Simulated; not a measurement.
# S11NaZr2Ag, r2SCAN: a self-consistent calculation at fixed positions

Program: an electronic-structure code (development build), plane waves with its own PAW datasets. The cell is a known structure type with other elements put in, at an estimated volume, with no exact symmetry. It was generated, and needn't be a real material.

## Input

Lengths are in Å, energies in eV and positions fractional. Keys for the starting density, mixing and convergence are left out.

```yaml
crystal:
  lattice:
    - [9.33683646, -0.00622197, -0.05558799]
    - [-0.79019759, 6.68867575, 0.08147581]
    - [-2.59938197, -2.15474751, 6.09256738]
  atoms:
    - { symbol: S, position: [0.34952, 0.736671, 0.609672] }
    - { symbol: S, position: [0.652499, 0.269076, 0.401714] }
    - { symbol: S, position: [0.012518, 0.328467, 0.341291] }
    - { symbol: S, position: [0.994376, 0.674981, 0.664591] }
    - { symbol: Na, position: [0.997755, 0.990879, 0.001847] }
    - { symbol: S, position: [0.502256, 0.502521, 0.991785] }
    - { symbol: S, position: [0.320015, 0.222504, 0.527281] }
    - { symbol: S, position: [0.68311, 0.786467, 0.469203] }
    - { symbol: Zr, position: [0.233143, 0.513991, 0.744988] }
    - { symbol: Zr, position: [0.762137, 0.5103, 0.270197] }
    - { symbol: S, position: [0.114406, 0.254745, 0.84967] }
    - { symbol: S, position: [0.887684, 0.719999, 0.149727] }
    - { symbol: S, position: [0.721326, 0.204679, 0.941118] }
    - { symbol: S, position: [0.294032, 0.801546, 0.066045] }
    - { symbol: Ag, position: [0.505181, 0.995913, 0.495851] }
kpoints:
  mp_grid: { grid: [2, 3, 3], shift: [0.5, 0.5, 0.5] }
magnetization:
  spin_polarized: false
scf:
  occupations: { method: cold, width: 0.012 }
  lower_state_search: "off"
hamiltonian:
  pseudopotentials: { kind: paw }
  xc: r2scan
basis:
  ecutwfc: 500
```

## Result

- Free energy: -27445.5828 eV per cell, -1829.7055 eV per atom (its zero depends on the PAW datasets)
- Energy extrapolated to zero smearing: -27445.5828 eV per cell
- Valence electrons: 118
- k-points at the start of the run: 9
- Spin: not polarised

Electrons near each atom are the smooth valence density's integral over a sphere (radii in Å: S 1.32, Na 1.40, Zr 1.40, Ag 1.40). The spheres may overlap, only waves up to 11 Å⁻¹ are summed, and the values aren't ionic charges.

| Atom | Electrons |
|---|---|
| S 1 | 5.17 |
| S 2 | 5.16 |
| S 3 | 5.10 |
| S 4 | 5.19 |
| Na 5 | 8.35 |
| S 6 | 5.17 |
| S 7 | 5.07 |
| S 8 | 5.23 |
| Zr 9 | 10.42 |
| Zr 10 | 10.47 |
| S 11 | 5.14 |
| S 12 | 5.25 |
| S 13 | 5.03 |
| S 14 | 5.14 |
| Ag 15 | 18.07 |

Long-wave Fourier components of the smooth valence density, as its integral over the cell times exp(-iG·r), in electrons:

| h k l | d, Å | Re | Im |
|---|---|---|---|
| 1 0 0 | 8.394 | -6.99 | 0.71 |
| 1 0 -1 | 6.393 | -1.45 | -1.84 |
| 0 1 0 | 6.329 | -1.25 | 2.38 |
| 0 0 1 | 6.101 | -13.1 | -0.13 |
| 1 -1 0 | 5.756 | -13.3 | 0.35 |
| 0 1 -1 | 5.340 | -8.17 | 0.48 |
| 1 1 -1 | 4.899 | 53.8 | -2.15 |
| 1 1 0 | 4.558 | -9.24 | -0.05 |
| 2 0 -1 | 4.452 | -9.81 | 1.99 |
| 2 0 0 | 4.197 | 4.92 | -0.88 |
| 1 -1 1 | 4.194 | 4.50 | -1.23 |
| 1 -1 -1 | 4.181 | 39.2 | 0.19 |
| 1 0 1 | 4.165 | 44.7 | -0.58 |
| 2 -1 0 | 3.960 | 39.5 | -0.56 |

This state isn't known to be the ground state.
